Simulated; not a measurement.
# Nd2Bi4O8Cl2, PBE: a self-consistent calculation at fixed positions

Program: an electronic-structure code (development build), plane waves with its own PAW datasets. The cell is a slab in vacuum. It was generated, and needn't be a real material.

## Input

Lengths are in Å, energies in eV and positions fractional. Keys for the starting density, mixing and convergence are left out.

```yaml
crystal:
  lattice:
    - [9.932457, 0.0, 0.0]
    - [-1.579096, -5.375981, 0.0]
    - [0.0, 0.0, 16.914259]
  atoms:
    - { symbol: Nd, position: [0.060941, 0.744779, 0.090903] }
    - { symbol: Nd, position: [0.138098, 0.274887, 0.250337] }
    - { symbol: Bi, position: [0.308622, 0.35871, 0.048134] }
    - { symbol: Bi, position: [0.392855, 0.908022, 0.210074] }
    - { symbol: Bi, position: [0.795342, 0.100889, 0.137486] }
    - { symbol: Bi, position: [0.868486, 0.645957, 0.300543] }
    - { symbol: O, position: [0.247264, 0.093243, 0.147575] }
    - { symbol: O, position: [0.324831, 0.621986, 0.305646] }
    - { symbol: O, position: [0.240664, 0.576301, 0.144133] }
    - { symbol: O, position: [0.333926, 0.115084, 0.303915] }
    - { symbol: O, position: [0.861501, 0.396748, 0.041193] }
    - { symbol: O, position: [0.944073, 0.926074, 0.198322] }
    - { symbol: O, position: [0.85738, 0.894229, 0.039403] }
    - { symbol: O, position: [0.941938, 0.443494, 0.197497] }
    - { symbol: Cl, position: [0.508812, 0.962503, 0.01146] }
    - { symbol: Cl, position: [0.591631, 0.501805, 0.173557] }
kpoints:
  mp_grid: { grid: [2, 4, 1], shift: [0.0, 0.0, 0.0] }
magnetization:
  spin_polarized: false
scf:
  occupations: { method: gaussian, width: 0.0398 }
  lower_state_search: "off"
hamiltonian:
  pseudopotentials: { kind: paw }
  xc: pbe
basis:
  ecutwfc: 420
```

## Result

- Free energy: -70941.4946 eV per cell, -4433.8434 eV per atom (its zero depends on the PAW datasets)
- Energy extrapolated to zero smearing: -70941.4632 eV per cell
- Valence electrons: 150
- k-points at the start of the run: 6
- Spin: not polarised

Electrons near each atom are the smooth valence density's integral over a sphere (radii in Å: Nd 1.40, Bi 1.40, O 0.95, Cl 1.28). The spheres may overlap, only waves up to 11 Å⁻¹ are summed, and the values aren't ionic charges.

| Atom | Electrons |
|---|---|
| Nd 1 | 11.41 |
| Nd 2 | 11.41 |
| Bi 3 | 12.61 |
| Bi 4 | 12.73 |
| Bi 5 | 12.69 |
| Bi 6 | 12.63 |
| O 7 | 5.65 |
| O 8 | 5.43 |
| O 9 | 5.63 |
| O 10 | 5.46 |
| O 11 | 5.39 |
| O 12 | 5.61 |
| O 13 | 5.41 |
| O 14 | 5.58 |
| Cl 15 | 6.08 |
| Cl 16 | 6.10 |

Long-wave Fourier components of the smooth valence density, as its integral over the cell times exp(-iG·r), in electrons:

| h k l | d, Å | Re | Im |
|---|---|---|---|
| 0 0 1 | 16.914 | 62.6 | -106 |
| 1 0 0 | 9.530 | 18.2 | -17.2 |
| 0 0 2 | 8.457 | -29.3 | -53.4 |
| 1 0 1 | 8.303 | -8.40 | -19.4 |
| 1 0 -1 | 8.303 | 20.4 | 12.3 |
| 1 0 2 | 6.325 | -9.34 | -0.95 |
| 1 0 -2 | 6.325 | -3.81 | 18.5 |
| 0 0 3 | 5.638 | -4.68 | -0.36 |
| 0 1 0 | 5.376 | 2.05 | 1.61 |
| 1 -1 0 | 5.375 | -0.83 | -1.80 |
| 0 1 1 | 5.123 | 8.68 | -5.16 |
| 0 1 -1 | 5.123 | 3.01 | -3.77 |
| 1 -1 1 | 5.123 | -5.23 | 7.02 |
| 1 -1 -1 | 5.123 | 1.35 | 5.25 |

This state isn't known to be the ground state.
